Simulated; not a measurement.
# PtSbNa, r2SCANh: a self-consistent calculation at fixed positions

Program: an electronic-structure code (development build), plane waves with its own PAW datasets. The cell is a known structure type with other elements put in, then strained and with its atoms displaced. It was generated, and needn't be a real material.

## Input

Lengths are in Å, energies in eV and positions fractional. Keys for the starting density, mixing and convergence are left out.

```yaml
crystal:
  lattice:
    - [-0.005978, 3.194935, 3.227072]
    - [3.197007, -0.005154, 3.226248]
    - [3.202231, 3.199335, -0.010378]
  atoms:
    - { symbol: Pt, position: [0.274928, 0.306268, 0.212337] }
    - { symbol: Sb, position: [0.964209, 0.957403, 0.027644] }
    - { symbol: Na, position: [0.485062, 0.540668, 0.532859] }
kpoints:
  mp_grid: { grid: [3, 3, 3], shift: [0, 0, 0] }
magnetization:
  spin_polarized: false
scf:
  occupations: { method: fermi_dirac }
hamiltonian:
  pseudopotentials: { kind: paw }
  xc: r2scanh
basis:
  ecutwfc: 500
```

## Result

The hybrid ran on the mesh above. Its free energy and density were then corrected to a 5×5×5 mesh, by adding the change that an r2SCAN run showed between the two meshes.

- Free energy: -20523.4461 eV per cell, -6841.1487 eV per atom (its zero depends on the PAW datasets)
- Valence electrons: 42
- k-points at the start of the run: 14
- Spin: not polarised

Electrons near each atom are the smooth valence density's integral over a sphere (radii in Å: Pt 1.40, Sb 1.40, Na 1.40). The spheres may overlap, only waves up to 11 Å⁻¹ are summed, and the values aren't ionic charges.

| Atom | Electrons |
|---|---|
| Pt 1 | 17.15 |
| Sb 2 | 13.20 |
| Na 3 | 8.59 |

Long-wave Fourier components of the smooth valence density, as its integral over the cell times exp(-iG·r), in electrons:

| h k l | d, Å | Re | Im |
|---|---|---|---|
| 0 0 1 | 3.716 | 6.17 | -12.8 |
| 1 0 0 | 3.709 | 0.83 | -11.1 |
| 0 1 0 | 3.708 | -1.55 | -7.54 |
| 1 1 1 | 3.700 | 6.56 | 18.2 |
| 1 1 0 | 3.232 | 4.87 | 9.03 |
| 0 1 1 | 3.203 | 3.90 | -0.81 |
| 1 0 1 | 3.200 | 4.57 | -1.24 |
| 1 0 -1 | 2.279 | 19.0 | 1.33 |
| 0 1 -1 | 2.277 | 18.4 | -1.79 |
| 1 2 1 | 2.271 | 16.7 | -4.24 |
| 2 1 1 | 2.270 | 18.5 | -1.32 |
| 1 -1 0 | 2.264 | 19.7 | 3.23 |
| 1 1 2 | 2.263 | 19.3 | -2.42 |
| 1 1 -1 | 1.949 | -4.96 | -1.11 |

This state isn't known to be the ground state.
